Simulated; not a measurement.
# Sb3VY2Pd4Sn2, a composed functional: a self-consistent calculation at fixed positions

Program: an electronic-structure code (development build), plane waves with its own PAW datasets. The cell is a stack of two films. It was generated, and needn't be a real material.

## Input

Lengths are in Å, energies in eV and positions fractional. Keys for the starting density, mixing and convergence are left out.

```yaml
crystal:
  lattice:
    - [4.555365, 0.067077, 0.014074]
    - [0.067077, 4.820608, 0.04918]
    - [0.035525, 0.124136, 12.169512]
  atoms:
    - { symbol: Sb, position: [0.668679, 0.033341, 0.296381] }
    - { symbol: V, position: [0.088313, 0.500291, 0.2642] }
    - { symbol: Sb, position: [0.614675, 0.507291, 0.076581] }
    - { symbol: Sb, position: [0.128852, 0.962182, 0.08975] }
    - { symbol: "Y", position: [0.930061, 0.242732, 0.451065] }
    - { symbol: "Y", position: [0.374016, 0.658817, 0.757143] }
    - { symbol: Pd, position: [0.83096, 0.725108, 0.633819] }
    - { symbol: Pd, position: [0.390677, 0.180728, 0.928214] }
    - { symbol: Pd, position: [0.432979, 0.240539, 0.612865] }
    - { symbol: Pd, position: [0.824326, 0.70978, 0.880731] }
    - { symbol: Sn, position: [0.414979, 0.729331, 0.439661] }
    - { symbol: Sn, position: [0.805409, 0.232513, 0.751726] }
kpoints:
  mp_grid: { grid: [4, 4, 2], shift: [0.5, 0.5, 0.5] }
magnetization:
  spin_polarized: false
scf:
  occupations: { method: fermi_dirac }
  lower_state_search: "off"
hamiltonian:
  pseudopotentials: { kind: paw }
  xc: { exchange: { rpbe: 0.72, rpw86: 0.28 }, correlation: pbesol }
basis:
  ecutwfc: 420
```

## Result

- Free energy: -70318.0113 eV per cell, -5859.8343 eV per atom (its zero depends on the PAW datasets)
- Energy extrapolated to zero smearing: -70317.8294 eV per cell
- Valence electrons: 180
- k-points at the start of the run: 16
- Spin: not polarised

Electrons near each atom are the smooth valence density's integral over a sphere (radii in Å: Sb 1.40, V 1.40, Y 1.40, Pd 1.40, Sn 1.40). The spheres may overlap, only waves up to 11 Å⁻¹ are summed, and the values aren't ionic charges.

| Atom | Electrons |
|---|---|
| Sb 1 | 13.38 |
| V 2 | 11.85 |
| Sb 3 | 13.06 |
| Sb 4 | 13.06 |
| Y 5 | 9.20 |
| Y 6 | 9.15 |
| Pd 7 | 17.36 |
| Pd 8 | 17.33 |
| Pd 9 | 17.44 |
| Pd 10 | 17.35 |
| Sn 11 | 12.38 |
| Sn 12 | 12.49 |

Long-wave Fourier components of the smooth valence density, as its integral over the cell times exp(-iG·r), in electrons:

| h k l | d, Å | Re | Im |
|---|---|---|---|
| 0 0 1 | 12.168 | 1.51 | 19.0 |
| 0 0 2 | 6.084 | -2.22 | -1.85 |
| 0 1 0 | 4.818 | -2.42 | 0.30 |
| 1 0 0 | 4.554 | -12.6 | 17.1 |
| 0 1 1 | 4.511 | 1.66 | -3.73 |
| 0 1 -1 | 4.449 | 1.34 | 5.37 |
| 1 0 1 | 4.273 | -11.1 | -11.2 |
| 1 0 -1 | 4.257 | 14.5 | 4.12 |
| 0 0 3 | 4.056 | 14.6 | 7.93 |
| 0 1 2 | 3.815 | 2.10 | 3.28 |
| 0 1 -2 | 3.740 | 7.45 | -6.18 |
| 1 0 2 | 3.655 | -15.9 | -14.5 |
| 1 0 -2 | 3.636 | -11.2 | -13.7 |
| 1 1 0 | 3.358 | -14.2 | 10.2 |

This state isn't known to be the ground state.
